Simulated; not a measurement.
# S, r2SCAN: a self-consistent calculation at fixed positions

Program: an electronic-structure code (development build), plane waves with its own PAW datasets. The system is an isolated atom, molecule or cluster in a periodic box.

## Input

Lengths are in Å, energies in eV and positions fractional. Keys for the starting density, mixing and convergence are left out.

```yaml
crystal:
  lattice:
    - [10.403658, 0.0, 0.0]
    - [0.0, 10.39962, 0.0]
    - [0.0, 0.0, 9.543195]
  atoms:
    - { symbol: S, position: [0.545365, 0.73038, 0.464917] }
kpoints:
  mp_grid: { grid: [1, 1, 1], shift: [0.0, 0.0, 0.0] }
magnetization:
  spin_polarized: false
scf:
  occupations: { method: gaussian, width: 0.1176 }
  lower_state_search: "off"
hamiltonian:
  pseudopotentials: { kind: paw }
  xc: r2scan
basis:
  ecutwfc: 500
```

## Result

- Free energy: -901.5068 eV per cell, -901.5068 eV per atom (its zero depends on the PAW datasets)
- Energy extrapolated to zero smearing: -901.4161 eV per cell
- Valence electrons: 6
- k-points at the start of the run: 1
- Spin: not polarised

Electrons near each atom are the smooth valence density's integral over a sphere (radii in Å: S 1.32). The spheres may overlap, only waves up to 11 Å⁻¹ are summed, and the values aren't ionic charges.

| Atom | Electrons |
|---|---|
| S 1 | 4.69 |

Long-wave Fourier components of the smooth valence density, as its integral over the cell times exp(-iG·r), in electrons:

| h k l | d, Å | Re | Im |
|---|---|---|---|
| 1 0 0 | 10.404 | -5.33 | 1.56 |
| 0 1 0 | 10.400 | -0.68 | 5.52 |
| 0 0 1 | 9.543 | -5.34 | -1.20 |
| 1 1 0 | 7.355 | -0.83 | -5.08 |
| 1 -1 0 | 7.355 | 2.04 | 4.73 |
| 1 0 1 | 7.033 | 5.07 | -0.33 |
| 1 0 -1 | 7.033 | 4.44 | -2.46 |
| 0 1 1 | 7.031 | 1.71 | -4.78 |
| 0 1 -1 | 7.031 | -0.49 | -5.05 |
| 1 1 1 | 5.826 | -0.28 | 4.70 |
| 1 1 -1 | 5.826 | 1.76 | 4.37 |
| 1 -1 1 | 5.826 | -0.88 | -4.63 |
| 1 -1 -1 | 5.826 | -2.77 | -3.81 |
| 2 0 0 | 5.202 | 3.73 | -2.39 |

This state isn't known to be the ground state.
